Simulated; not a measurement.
# CsCl6Sc, a composed functional: a self-consistent calculation at fixed positions

Program: an electronic-structure code (development build), plane waves with its own PAW datasets. The cell is a known structure type with other elements put in, at an estimated volume. It was generated, and needn't be a real material.

## Input

Lengths are in Å, energies in eV and positions fractional. Keys for the starting density, mixing and convergence are left out.

```yaml
crystal:
  lattice:
    - [6.410654, 0.0, 0.0]
    - [-0.614438, 6.381139, 0.0]
    - [-0.614438, -0.676438, 6.345186]
  atoms:
    - { symbol: Cs, position: [0.5, 0.5, 0.5] }
    - { symbol: Cl, position: [0.6789, 0.8036, 0.0813] }
    - { symbol: Cl, position: [0.0813, 0.6789, 0.8036] }
    - { symbol: Cl, position: [0.8036, 0.0813, 0.6789] }
    - { symbol: Cl, position: [0.3211, 0.1964, 0.9187] }
    - { symbol: Cl, position: [0.9187, 0.3211, 0.1964] }
    - { symbol: Cl, position: [0.1964, 0.9187, 0.3211] }
    - { symbol: Sc, position: [0.0, 0.0, 0.0] }
kpoints:
  mp_grid: { grid: [3, 3, 3], shift: [0.0, 0.0, 0.0] }
magnetization:
  spin_polarized: false
scf:
  occupations: { method: gaussian, width: 0.0244 }
  lower_state_search: "off"
hamiltonian:
  pseudopotentials: { kind: paw }
  xc: { exchange: r2scan, correlation: pbesol }
basis:
  ecutwfc: 500
```

## Result

- Free energy: -14371.7942 eV per cell, -1796.4743 eV per atom (its zero depends on the PAW datasets)
- Energy extrapolated to zero smearing: -14371.7893 eV per cell
- Valence electrons: 62
- k-points at the start of the run: 6
- Spin: not polarised

Electrons near each atom are the smooth valence density's integral over a sphere (radii in Å: Cs 1.40, Cl 1.28, Sc 1.40). The spheres may overlap, only waves up to 11 Å⁻¹ are summed, and the values aren't ionic charges.

| Atom | Electrons |
|---|---|
| Cs 1 | 6.68 |
| Cl 2 | 6.14 |
| Cl 3 | 6.14 |
| Cl 4 | 6.14 |
| Cl 5 | 6.14 |
| Cl 6 | 6.14 |
| Cl 7 | 6.14 |
| Sc 8 | 9.67 |

Long-wave Fourier components of the smooth valence density, as its integral over the cell times exp(-iG·r), in electrons:

| h k l | d, Å | Re | Im |
|---|---|---|---|
| 1 0 0 | 6.345 | 11.9 | 0.00 |
| 0 0 1 | 6.345 | 11.9 | 0.00 |
| 0 1 0 | 6.345 | 11.9 | 0.00 |
| 1 0 -1 | 4.745 | 10.7 | 0.00 |
| 1 -1 0 | 4.745 | 10.7 | 0.00 |
| 0 1 -1 | 4.745 | 10.7 | 0.00 |
| 0 1 1 | 4.266 | 11.0 | 0.00 |
| 1 0 1 | 4.266 | 11.0 | 0.00 |
| 1 1 0 | 4.266 | 11.0 | 0.00 |
| 1 1 -1 | 3.800 | 6.81 | 0.00 |
| 1 -1 1 | 3.800 | 6.81 | 0.00 |
| 1 -1 -1 | 3.800 | 6.81 | 0.00 |
| 1 1 1 | 3.328 | -18.8 | 0.00 |
| 2 0 0 | 3.173 | 3.13 | 0.00 |

This state isn't known to be the ground state.
